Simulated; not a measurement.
# Hf, r2SCAN0: a self-consistent calculation at fixed positions

Program: an electronic-structure code (development build), plane waves with its own PAW datasets. The cell is a known structure type with other elements put in, then strained and with its atoms displaced. It was generated, and needn't be a real material.

## Input

Lengths are in Å, energies in eV and positions fractional. Keys for the starting density, mixing and convergence are left out.

```yaml
crystal:
  lattice:
    - [-1.926667, 1.910654, 1.915722]
    - [1.902366, -1.94447, 1.925236]
    - [1.903187, 1.920989, -1.949538]
  atoms:
    - { symbol: Hf, position: [0.990165, 0.949153, 0.04715] }
kpoints:
  mp_grid: { grid: [4, 4, 4], shift: [0, 0, 0] }
magnetization:
  spin_polarized: false
scf:
  occupations: { method: fermi_dirac }
hamiltonian:
  pseudopotentials: { kind: paw }
  xc: r2scan0
basis:
  ecutwfc: 500
```

## Result

The hybrid ran on the mesh above. Its free energy and density were then corrected to a 7×7×7 mesh, by adding the change that an r2SCAN run showed between the two meshes.

- Free energy: -15728.0222 eV per cell, -15728.0222 eV per atom (its zero depends on the PAW datasets)
- Valence electrons: 26
- k-points at the start of the run: 36
- Spin: not polarised

Electrons near each atom are the smooth valence density's integral over a sphere (radii in Å: Hf 1.40). The spheres may overlap, only waves up to 11 Å⁻¹ are summed, and the values aren't ionic charges.

| Atom | Electrons |
|---|---|
| Hf 1 | 23.60 |

Long-wave Fourier components of the smooth valence density, as its integral over the cell times exp(-iG·r), in electrons:

| h k l | d, Å | Re | Im |
|---|---|---|---|
| 0 1 -1 | 2.737 | 13.2 | 9.34 |
| 1 0 -1 | 2.720 | 15.0 | 5.63 |
| 1 -1 0 | 2.717 | 15.5 | -4.09 |
| 1 0 0 | 2.688 | 15.9 | 0.98 |
| 0 1 0 | 2.686 | 15.1 | 5.00 |
| 0 0 1 | 2.683 | 15.2 | -4.64 |
| 1 1 -1 | 1.920 | 9.08 | 7.31 |
| 1 -1 1 | 1.915 | 9.90 | -6.12 |
| 1 -1 -1 | 1.903 | 11.6 | 0.45 |
| 1 1 -2 | 1.578 | 4.89 | 7.18 |
| 1 -2 1 | 1.575 | 5.56 | -6.64 |
| 0 2 -1 | 1.571 | 5.11 | 6.93 |
| 0 1 -2 | 1.569 | 5.26 | 6.80 |
| 2 -1 -1 | 1.566 | 8.54 | 0.86 |

This state isn't known to be the ground state.
